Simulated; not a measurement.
# Nb2Mn2Sn2, PBE: a self-consistent calculation at fixed positions

Program: an electronic-structure code (development build), plane waves with its own PAW datasets. The cell is a known structure type with other elements put in, then strained and with its atoms displaced. It was generated, and needn't be a real material.

## Input

Lengths are in Å, energies in eV and positions fractional. Keys for the starting density, mixing and convergence are left out.

```yaml
crystal:
  lattice:
    - [2.121304, 3.831434, -0.012167]
    - [-2.101919, 3.820242, -0.008649]
    - [-0.00551, -0.018822, 6.820702]
  atoms:
    - { symbol: Nb, position: [0.037906, 0.989986, 0.020278] }
    - { symbol: Nb, position: [0.042062, 0.988866, 0.496916] }
    - { symbol: Mn, position: [0.383139, 0.365944, 0.674467] }
    - { symbol: Mn, position: [0.722032, 0.588362, 0.202987] }
    - { symbol: Sn, position: [0.347074, 0.337911, 0.284266] }
    - { symbol: Sn, position: [0.747895, 0.589945, 0.772702] }
kpoints:
  mp_grid: { grid: [5, 5, 3], shift: [0.0, 0.5, 0.0] }
magnetization:
  spin_polarized: false
scf:
  occupations: { method: fermi_dirac }
  lower_state_search: "off"
hamiltonian:
  pseudopotentials: { kind: paw }
  xc: pbe
basis:
  ecutwfc: 420
```

## Result

- Free energy: -28948.3127 eV per cell, -4824.7188 eV per atom (its zero depends on the PAW datasets)
- Energy extrapolated to zero smearing: -28948.1828 eV per cell
- Valence electrons: 84
- k-points at the start of the run: 38
- Spin: not polarised

Electrons near each atom are the smooth valence density's integral over a sphere (radii in Å: Nb 1.40, Mn 1.40, Sn 1.40). The spheres may overlap, only waves up to 11 Å⁻¹ are summed, and the values aren't ionic charges.

| Atom | Electrons |
|---|---|
| Nb 1 | 11.20 |
| Nb 2 | 11.27 |
| Mn 3 | 14.80 |
| Mn 4 | 14.79 |
| Sn 5 | 12.69 |
| Sn 6 | 12.58 |

Long-wave Fourier components of the smooth valence density, as its integral over the cell times exp(-iG·r), in electrons:

| h k l | d, Å | Re | Im |
|---|---|---|---|
| 0 0 1 | 6.821 | -3.28 | -2.43 |
| 1 1 0 | 3.826 | 3.26 | -1.63 |
| 1 0 0 | 3.705 | -0.31 | 1.30 |
| 0 1 0 | 3.689 | -14.4 | -4.54 |
| 0 0 2 | 3.410 | -17.6 | -10.9 |
| 1 1 -1 | 3.345 | 3.35 | -12.5 |
| 1 1 1 | 3.329 | -5.65 | -9.18 |
| 1 0 -1 | 3.262 | 3.27 | 11.2 |
| 1 0 1 | 3.251 | 5.16 | 7.80 |
| 0 1 -1 | 3.247 | -0.43 | 9.09 |
| 0 1 1 | 3.243 | 1.40 | 6.10 |
| 1 1 -2 | 2.553 | 18.0 | 1.14 |
| 1 1 2 | 2.539 | 20.9 | -1.73 |
| 1 0 -2 | 2.514 | 18.9 | -11.7 |

This state isn't known to be the ground state.
